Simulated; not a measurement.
# Ge2O10Na2Ta2, PBE: a self-consistent calculation at fixed positions

Program: an electronic-structure code (development build), plane waves with its own PAW datasets. The cell is disordered. It was generated, and needn't be a real material.

## Input

Lengths are in Å, energies in eV and positions fractional. Keys for the starting density, mixing and convergence are left out.

```yaml
crystal:
  lattice:
    - [5.55351, 0.54674, -0.435928]
    - [0.734248, 6.55783, -0.17914]
    - [-0.372534, -0.34632, 6.130087]
  atoms:
    - { symbol: Ge, position: [0.673019, 0.656414, 0.267356] }
    - { symbol: Ge, position: [0.540412, 0.893666, 0.968137] }
    - { symbol: O, position: [0.039872, 0.807821, 0.345926] }
    - { symbol: O, position: [0.311515, 0.351878, 0.52912] }
    - { symbol: O, position: [0.344718, 0.604348, 0.463143] }
    - { symbol: O, position: [0.830609, 0.333292, 0.194731] }
    - { symbol: Na, position: [0.394004, 0.965114, 0.533289] }
    - { symbol: Na, position: [0.466893, 0.505427, 0.854359] }
    - { symbol: O, position: [0.037391, 0.547654, 0.437256] }
    - { symbol: O, position: [0.702833, 0.644697, 0.615036] }
    - { symbol: Ta, position: [0.977559, 0.306673, 0.716914] }
    - { symbol: Ta, position: [0.29503, 0.259449, 0.162281] }
    - { symbol: O, position: [0.055623, 0.995237, 0.978301] }
    - { symbol: O, position: [0.636758, 0.378849, 0.418423] }
    - { symbol: O, position: [0.267873, 0.81151, 0.157596] }
    - { symbol: O, position: [0.742521, 0.132271, 0.006372] }
kpoints:
  mp_grid: { grid: [4, 3, 3], shift: [0.5, 0.5, 0.5] }
magnetization:
  spin_polarized: false
scf:
  occupations: { method: fermi_dirac }
  lower_state_search: "off"
hamiltonian:
  pseudopotentials: { kind: paw }
  xc: pbe
basis:
  ecutwfc: 420
```

## Result

- Free energy: -37066.7744 eV per cell, -2316.6734 eV per atom (its zero depends on the PAW datasets)
- Energy extrapolated to zero smearing: -37066.5705 eV per cell
- Valence electrons: 132
- k-points at the start of the run: 18
- Spin: not polarised

Electrons near each atom are the smooth valence density's integral over a sphere (radii in Å: Ge 1.40, O 0.95, Na 1.40, Ta 1.40). The spheres may overlap, only waves up to 11 Å⁻¹ are summed, and the values aren't ionic charges.

| Atom | Electrons |
|---|---|
| Ge 1 | 12.95 |
| Ge 2 | 12.89 |
| O 3 | 5.32 |
| O 4 | 5.52 |
| O 5 | 5.37 |
| O 6 | 5.41 |
| Na 7 | 8.41 |
| Na 8 | 8.48 |
| O 9 | 5.43 |
| O 10 | 5.46 |
| Ta 11 | 10.62 |
| Ta 12 | 10.73 |
| O 13 | 5.36 |
| O 14 | 5.47 |
| O 15 | 5.41 |
| O 16 | 5.42 |

Long-wave Fourier components of the smooth valence density, as its integral over the cell times exp(-iG·r), in electrons:

| h k l | d, Å | Re | Im |
|---|---|---|---|
| 0 1 0 | 6.442 | -11.6 | 2.26 |
| 0 0 1 | 6.076 | -0.86 | -15.7 |
| 1 0 0 | 5.428 | -17.0 | -1.03 |
| 1 1 0 | 4.631 | -5.41 | -21.9 |
| 0 1 -1 | 4.563 | 13.9 | -6.99 |
| 1 0 -1 | 4.332 | -6.10 | 5.72 |
| 0 1 1 | 4.290 | 31.8 | -1.54 |
| 1 1 -1 | 3.990 | 2.71 | -2.04 |
| 1 0 1 | 3.813 | -4.15 | 5.81 |
| 1 -1 0 | 3.795 | 4.57 | 5.45 |
| 1 1 1 | 3.438 | 7.04 | -1.12 |
| 1 -1 -1 | 3.298 | 16.5 | 15.3 |
| 0 2 0 | 3.221 | -3.06 | 11.8 |
| 1 -1 1 | 3.145 | -14.3 | 10.9 |

This state isn't known to be the ground state.
